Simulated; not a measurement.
# Dy4Ge8Ni4, r2SCAN: a self-consistent calculation at fixed positions

Program: an electronic-structure code (development build), plane waves with its own PAW datasets. The cell is a slab in vacuum. It was generated, and needn't be a real material.

## Input

Lengths are in Å, energies in eV and positions fractional. Keys for the starting density, mixing and convergence are left out.

```yaml
crystal:
  lattice:
    - [9.105395, 0.0, 0.0]
    - [-4.552876, -7.49502, 0.0]
    - [0.0, 0.0, 20.75717912]
  atoms:
    - { symbol: Dy, position: [0.524865, 0.770661, 0.55750267] }
    - { symbol: Dy, position: [0.653878, 0.322648, 0.45512417] }
    - { symbol: Dy, position: [0.033889, 0.299577, 0.42187659] }
    - { symbol: Dy, position: [0.01365, 0.690818, 0.40949688] }
    - { symbol: Ge, position: [0.916018, 0.95678, 0.53459202] }
    - { symbol: Ge, position: [0.2449, 0.122229, 0.4874589] }
    - { symbol: Ge, position: [0.209175, 0.584732, 0.50315974] }
    - { symbol: Ge, position: [0.918796, 0.462018, 0.52460961] }
    - { symbol: Ge, position: [0.51475, 0.42049, 0.59050312] }
    - { symbol: Ge, position: [0.5198, 0.148441, 0.57720883] }
    - { symbol: Ge, position: [0.647168, 0.664576, 0.46574575] }
    - { symbol: Ge, position: [0.642893, 0.015563, 0.44784334] }
    - { symbol: Ni, position: [0.781585, 0.6589, 0.56525926] }
    - { symbol: Ni, position: [0.802648, 0.184553, 0.56137577] }
    - { symbol: Ni, position: [0.340799, 0.42203, 0.49513178] }
    - { symbol: Ni, position: [0.373893, 0.930105, 0.48712691] }
kpoints:
  mp_grid: { grid: [3, 3, 1], shift: [0.0, 0.5, 0.0] }
magnetization:
  spin_polarized: false
scf:
  occupations: { method: fermi_dirac }
hamiltonian:
  pseudopotentials: { kind: paw }
  xc: r2scan
efield:
  axis: 3
  dipole_correction: true
  amplitude: 0.046
basis:
  ecutwfc: 500
```

## Result

- Free energy: -100253.7689 eV per cell, -6265.8606 eV per atom (its zero depends on the PAW datasets)
- Energy extrapolated to zero smearing: -100253.0455 eV per cell
- Valence electrons: 264
- k-points at the start of the run: 5
- Spin: not polarised

Electrons near each atom are the smooth valence density's integral over a sphere (radii in Å: Dy 1.40, Ge 1.40, Ni 1.38). The spheres may overlap, only waves up to 11 Å⁻¹ are summed, and the values aren't ionic charges.

| Atom | Electrons |
|---|---|
| Dy 1 | 17.97 |
| Dy 2 | 18.02 |
| Dy 3 | 17.84 |
| Dy 4 | 17.79 |
| Ge 5 | 12.79 |
| Ge 6 | 12.86 |
| Ge 7 | 13.29 |
| Ge 8 | 13.32 |
| Ge 9 | 12.95 |
| Ge 10 | 12.92 |
| Ge 11 | 12.98 |
| Ge 12 | 12.95 |
| Ni 13 | 17.63 |
| Ni 14 | 17.52 |
| Ni 15 | 17.78 |
| Ni 16 | 17.68 |

Long-wave Fourier components of the smooth valence density, as the integral over the cell of the density times exp(-iG·r), in electrons:

| h k l | d, Å | Re | Im |
|---|---|---|---|
| 0 0 1 | 20.757 | -246 | 4.34 |
| 0 0 2 | 10.379 | 197 | -8.25 |
| 1 -1 0 | 7.782 | -14.0 | 0.14 |
| 1 0 0 | 7.782 | -20.6 | 29.7 |
| 0 1 0 | 7.495 | -19.3 | -9.65 |
| 1 -1 1 | 7.287 | 12.6 | 8.57 |
| 1 -1 -1 | 7.287 | 12.9 | -12.4 |
| 1 0 1 | 7.287 | 8.06 | -46.4 |
| 1 0 -1 | 7.287 | 33.1 | -4.49 |
| 0 1 1 | 7.050 | 16.7 | 10.5 |
| 0 1 -1 | 7.050 | 17.1 | 6.92 |
| 0 0 3 | 6.919 | -130 | 10.9 |
| 1 -1 2 | 6.226 | -8.29 | -11.1 |
| 1 -1 -2 | 6.226 | -10.5 | 23.5 |

This state isn't known to be the ground state. Spin polarisation was switched off, and a magnetic state may lie much lower.
